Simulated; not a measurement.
# SbMgCu, r2SCAN with spin-orbit coupling: a self-consistent calculation at fixed positions

Program: an electronic-structure code (development build), plane waves with its own PAW datasets. The cell is strained, with displaced atoms. It was generated, and needn't be a real material.

## Input

Lengths are in Å, energies in eV and positions fractional. Keys for the starting density, mixing and convergence are left out.

```yaml
crystal:
  lattice:
    - [-0.01904, 3.133043, 3.112356]
    - [3.013193, 0.032942, 3.060374]
    - [3.05452, 3.122388, -0.008385]
  atoms:
    - { symbol: Sb, position: [0.99426, 0.001191, 0.988715] }
    - { symbol: Mg, position: [0.509848, 0.513582, 0.481142] }
    - { symbol: Cu, position: [0.247673, 0.25238, 0.263049] }
kpoints:
  mp_grid: { grid: [5, 5, 5], shift: [0.5, 0.0, 0.5] }
magnetization:
  noncollinear: true
  spin_orbit: true
scf:
  occupations: { method: cold, width: 0.0158 }
hamiltonian:
  pseudopotentials: { kind: paw_fr }
  xc: r2scan
basis:
  ecutwfc: 500
```

## Result

- Free energy: -15045.1754 eV per cell, -5015.0585 eV per atom (its zero depends on the PAW datasets)
- Energy extrapolated to zero smearing: -15045.1754 eV per cell
- Valence electrons: 44
- k-points at the start of the run: 63
- Spin: spinor wavefunctions, with every site's spin moment under 0.01 μB

Electrons near each atom are the smooth valence density's integral over a sphere (radii in Å: Sb 1.40, Mg 1.40, Cu 1.40). The spheres may overlap, only waves up to 11 Å⁻¹ are summed, and the values aren't ionic charges.

| Atom | Electrons |
|---|---|
| Sb 1 | 13.27 |
| Mg 2 | 8.94 |
| Cu 3 | 18.77 |

Long-wave Fourier components of the smooth valence density, as the integral over the cell of the density times exp(-iG·r), in electrons:

| h k l | d, Å | Re | Im |
|---|---|---|---|
| 1 0 0 | 3.589 | 2.84 | -14.9 |
| 0 0 1 | 3.574 | 1.32 | -15.8 |
| 1 1 1 | 3.559 | 3.81 | 16.8 |
| 0 1 0 | 3.509 | 2.31 | -15.0 |
| 1 0 1 | 3.111 | 1.47 | 2.40 |
| 1 1 0 | 3.090 | 1.39 | -0.80 |
| 0 1 1 | 3.043 | 1.45 | 2.23 |
| 2 1 1 | 2.208 | 24.7 | -0.51 |
| 1 0 -1 | 2.190 | 24.5 | -0.14 |
| 1 1 2 | 2.183 | 24.3 | -0.36 |
| 0 1 -1 | 2.177 | 24.4 | -0.92 |
| 1 -1 0 | 2.167 | 24.4 | 0.78 |
| 1 2 1 | 2.147 | 24.1 | -1.28 |
| 2 1 2 | 1.879 | -1.89 | -9.66 |

This state isn't known to be the ground state.
